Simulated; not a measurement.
# I6Bi2, r2SCAN50: a self-consistent calculation at fixed positions

Program: an electronic-structure code (development build), plane waves with its own PAW datasets. The cell is a known structure type with other elements put in, at an estimated volume. It was generated, and needn't be a real material.

## Input

Lengths are in Å, energies in eV and positions fractional. Keys for the starting density, mixing and convergence are left out.

```yaml
crystal:
  lattice:
    - [3.941103, 6.811165, 0.0]
    - [3.941103, -6.811165, 0.0]
    - [2.629986, 0.0, -6.967418]
  atoms:
    - { symbol: I, position: [0.224, 0.224, 0.798] }
    - { symbol: I, position: [0.776, 0.776, 0.202] }
    - { symbol: I, position: [0.962, 0.6, 0.736] }
    - { symbol: I, position: [0.4, 0.038, 0.264] }
    - { symbol: I, position: [0.038, 0.4, 0.264] }
    - { symbol: I, position: [0.6, 0.962, 0.736] }
    - { symbol: Bi, position: [0.175, 0.825, 0.0] }
    - { symbol: Bi, position: [0.825, 0.175, 0.0] }
kpoints:
  mp_grid: { grid: [2, 2, 2], shift: [0, 0, 0] }
magnetization:
  spin_polarized: false
scf:
  occupations: { method: fermi_dirac, width: 0.1256 }
hamiltonian:
  pseudopotentials: { kind: paw }
  xc: r2scan50
basis:
  ecutwfc: 500
```

## Result

The hybrid ran on the mesh above. Its free energy and density were then corrected to a 3×3×3 mesh, by adding the change that an r2SCAN run showed between the two meshes.

- Free energy: -69985.5944 eV per cell, -8748.1993 eV per atom (its zero depends on the PAW datasets)
- Valence electrons: 132
- k-points at the start of the run: 6
- Spin: not polarised

Electrons near each atom are the smooth valence density's integral over a sphere (radii in Å: I 1.40, Bi 1.40). The spheres may overlap, only waves up to 11 Å⁻¹ are summed, and the values aren't ionic charges.

| Atom | Electrons |
|---|---|
| I 1 | 15.10 |
| I 2 | 15.10 |
| I 3 | 15.09 |
| I 4 | 15.09 |
| I 5 | 15.09 |
| I 6 | 15.09 |
| Bi 7 | 12.52 |
| Bi 8 | 12.52 |

Long-wave Fourier components of the smooth valence density, as the integral over the cell of the density times exp(-iG·r), in electrons:

| h k l | d, Å | Re | Im |
|---|---|---|---|
| 0 0 1 | 6.967 | 29.3 | 0.00 |
| 1 -1 0 | 6.811 | -23.8 | 0.00 |
| 0 1 0 | 6.485 | 21.0 | 0.00 |
| 1 0 0 | 6.485 | 21.0 | 0.00 |
| 0 1 1 | 5.714 | 15.3 | 0.00 |
| 1 0 1 | 5.714 | 15.3 | 0.00 |
| 1 -1 1 | 4.870 | -1.81 | 0.00 |
| 1 -1 -1 | 4.870 | -1.81 | 0.00 |
| 0 1 -1 | 4.148 | 7.08 | 0.00 |
| 1 0 -1 | 4.148 | 7.08 | 0.00 |
| 1 1 1 | 3.873 | 5.48 | 0.00 |
| 1 -2 0 | 3.867 | -24.2 | 0.00 |
| 2 -1 0 | 3.867 | -24.2 | 0.00 |
| 1 1 0 | 3.687 | -47.3 | 0.00 |

This state isn't known to be the ground state.
